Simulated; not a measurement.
# Co4Dy2, PBE: a self-consistent calculation at fixed positions

Program: an electronic-structure code (development build), plane waves with its own PAW datasets. The cell matches entry 1524188 of the Crystallography Open Database, at 0.996 times its volume per atom.

## Input

Lengths are in Å, energies in eV and positions fractional. Keys for the starting density, mixing and convergence are left out.

```yaml
crystal:
  lattice:
    - [0.0, 3.5920849, 3.5920849]
    - [3.5920849, 0.0, 3.5920849]
    - [3.5920849, 3.5920849, 0.0]
  atoms:
    - { symbol: Co, position: [0.625, 0.625, 0.625] }
    - { symbol: Co, position: [0.125, 0.625, 0.625] }
    - { symbol: Co, position: [0.625, 0.625, 0.125] }
    - { symbol: Co, position: [0.625, 0.125, 0.625] }
    - { symbol: Dy, position: [0.0, 0.0, 0.0] }
    - { symbol: Dy, position: [0.25, 0.25, 0.25] }
kpoints:
  mp_grid: { grid: [4, 4, 4], shift: [0.0, 0.0, 0.0] }
magnetization:
  spin_polarized: true
scf:
  occupations: { method: fermi_dirac }
hamiltonian:
  pseudopotentials: { kind: paw }
  xc: pbe
basis:
  ecutwfc: 420
```

## Result

- Free energy: -41716.4802 eV per cell, -6952.7467 eV per atom (its zero depends on the PAW datasets)
- Energy extrapolated to zero smearing: -41716.2504 eV per cell
- Valence electrons: 108
- k-points at the start of the run: 36 (the crystal's symmetry wasn't imposed)
- Spin: collinear
- Total spin moment of the cell: about 13.6 μB

Electrons near each atom are the smooth valence density's integral over a sphere (radii in Å: Co 1.39, Dy 1.40). The spheres may overlap, only waves up to 11 Å⁻¹ are summed, and the values aren't ionic charges. The spin moments are the program's own, from other spheres that don't overlap.

| Atom | Electrons | Spin moment, μB |
|---|---|---|
| Co 1 | 16.75 | 1.23 |
| Co 2 | 16.75 | 1.23 |
| Co 3 | 16.75 | 1.23 |
| Co 4 | 16.75 | 1.23 |
| Dy 5 | 17.98 | 4.60 |
| Dy 6 | 17.98 | 4.60 |

Long-wave Fourier components of the smooth valence density, as its integral over the cell times exp(-iG·r), in electrons:

| h k l | d, Å | Re | Im |
|---|---|---|---|
| 0 0 1 | 4.148 | -5.12 | 5.12 |
| 0 1 0 | 4.148 | -5.12 | 5.12 |
| 1 0 0 | 4.148 | -5.12 | 5.12 |
| 1 1 1 | 4.148 | -5.11 | -5.12 |
| 0 1 -1 | 2.540 | 21.9 | 0.00 |
| 1 0 -1 | 2.540 | 21.9 | 0.00 |
| 1 1 2 | 2.540 | 21.9 | 0.00 |
| 1 2 1 | 2.540 | 21.9 | 0.00 |
| 1 -1 0 | 2.540 | 21.9 | 0.00 |
| 2 1 1 | 2.540 | 21.9 | 0.00 |
| 0 1 2 | 2.166 | 23.8 | 23.8 |
| 0 2 1 | 2.166 | 23.8 | 23.8 |
| 1 0 2 | 2.166 | 23.8 | 23.8 |
| 1 1 -1 | 2.166 | 23.8 | -23.8 |

This state isn't known to be the ground state. An open f shell has many self-consistent states, and a run often ends in a higher one.
